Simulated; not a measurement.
# S8Pd2P2Sr2, r2SCAN: a self-consistent calculation at fixed positions

Program: an electronic-structure code (development build), plane waves with its own PAW datasets. The cell is a known structure type with other elements put in, at an estimated volume. It was generated, and needn't be a real material.

## Input

Lengths are in Å, energies in eV and positions fractional. Keys for the starting density, mixing and convergence are left out.

```yaml
crystal:
  lattice:
    - [0.0, 7.397203, 0.0]
    - [7.397203, 0.0, 0.0]
    - [3.698601, 3.698601, -6.190554]
  atoms:
    - { symbol: S, position: [0.29176, 0.491, 0.71724] }
    - { symbol: S, position: [0.491, 0.991, 0.71724] }
    - { symbol: S, position: [0.991, 0.79176, 0.71724] }
    - { symbol: S, position: [0.79176, 0.29176, 0.71724] }
    - { symbol: S, position: [0.20824, 0.70824, 0.28276] }
    - { symbol: S, position: [0.009, 0.20824, 0.28276] }
    - { symbol: S, position: [0.509, 0.009, 0.28276] }
    - { symbol: S, position: [0.70824, 0.509, 0.28276] }
    - { symbol: Pd, position: [0.0, 0.5, 0.0] }
    - { symbol: Pd, position: [0.5, 0.0, 0.0] }
    - { symbol: P, position: [0.25, 0.75, 0.5] }
    - { symbol: P, position: [0.75, 0.25, 0.5] }
    - { symbol: Sr, position: [0.25, 0.25, 0.5] }
    - { symbol: Sr, position: [0.75, 0.75, 0.5] }
kpoints:
  mp_grid: { grid: [3, 3, 3], shift: [0.0, 0.0, 0.0] }
magnetization:
  spin_polarized: false
scf:
  occupations: { method: fermi_dirac }
  lower_state_search: "off"
hamiltonian:
  pseudopotentials: { kind: paw }
  xc: r2scan
basis:
  ecutwfc: 500
```

## Result

- Free energy: -29859.2167 eV per cell, -2132.8012 eV per atom (its zero depends on the PAW datasets)
- Energy extrapolated to zero smearing: -29859.1714 eV per cell
- Valence electrons: 114
- k-points at the start of the run: 6
- Spin: not polarised

Electrons near each atom are the smooth valence density's integral over a sphere (radii in Å: S 1.32, Pd 1.40, P 1.39, Sr 1.40). The spheres may overlap, only waves up to 11 Å⁻¹ are summed, and the values aren't ionic charges.

| Atom | Electrons |
|---|---|
| S 1 | 5.54 |
| S 2 | 5.54 |
| S 3 | 5.54 |
| S 4 | 5.54 |
| S 5 | 5.54 |
| S 6 | 5.54 |
| S 7 | 5.54 |
| S 8 | 5.54 |
| Pd 9 | 17.54 |
| Pd 10 | 17.54 |
| P 11 | 5.50 |
| P 12 | 5.50 |
| Sr 13 | 7.98 |
| Sr 14 | 7.98 |

Long-wave Fourier components of the smooth valence density, as its integral over the cell times exp(-iG·r), in electrons:

| h k l | d, Å | Re | Im |
|---|---|---|---|
| 0 0 1 | 6.191 | 0.69 | 0.00 |
| 1 1 1 | 5.231 | -35.9 | 0.00 |
| 1 -1 0 | 5.231 | -35.9 | 0.00 |
| 1 1 0 | 3.995 | -32.8 | 0.00 |
| 1 1 2 | 3.995 | -32.8 | 0.00 |
| 1 -1 1 | 3.995 | -32.8 | 0.00 |
| 1 -1 -1 | 3.995 | -32.8 | 0.00 |
| 0 2 1 | 3.699 | 34.0 | 0.00 |
| 2 0 1 | 3.699 | 34.0 | 0.00 |
| 1 2 2 | 3.196 | 11.1 | 0.00 |
| 2 1 2 | 3.196 | -11.1 | 0.00 |
| 1 -2 0 | 3.196 | -11.1 | 0.00 |
| 1 -2 -1 | 3.196 | -11.1 | 0.00 |
| 2 -1 0 | 3.196 | 11.1 | 0.00 |

This state isn't known to be the ground state.
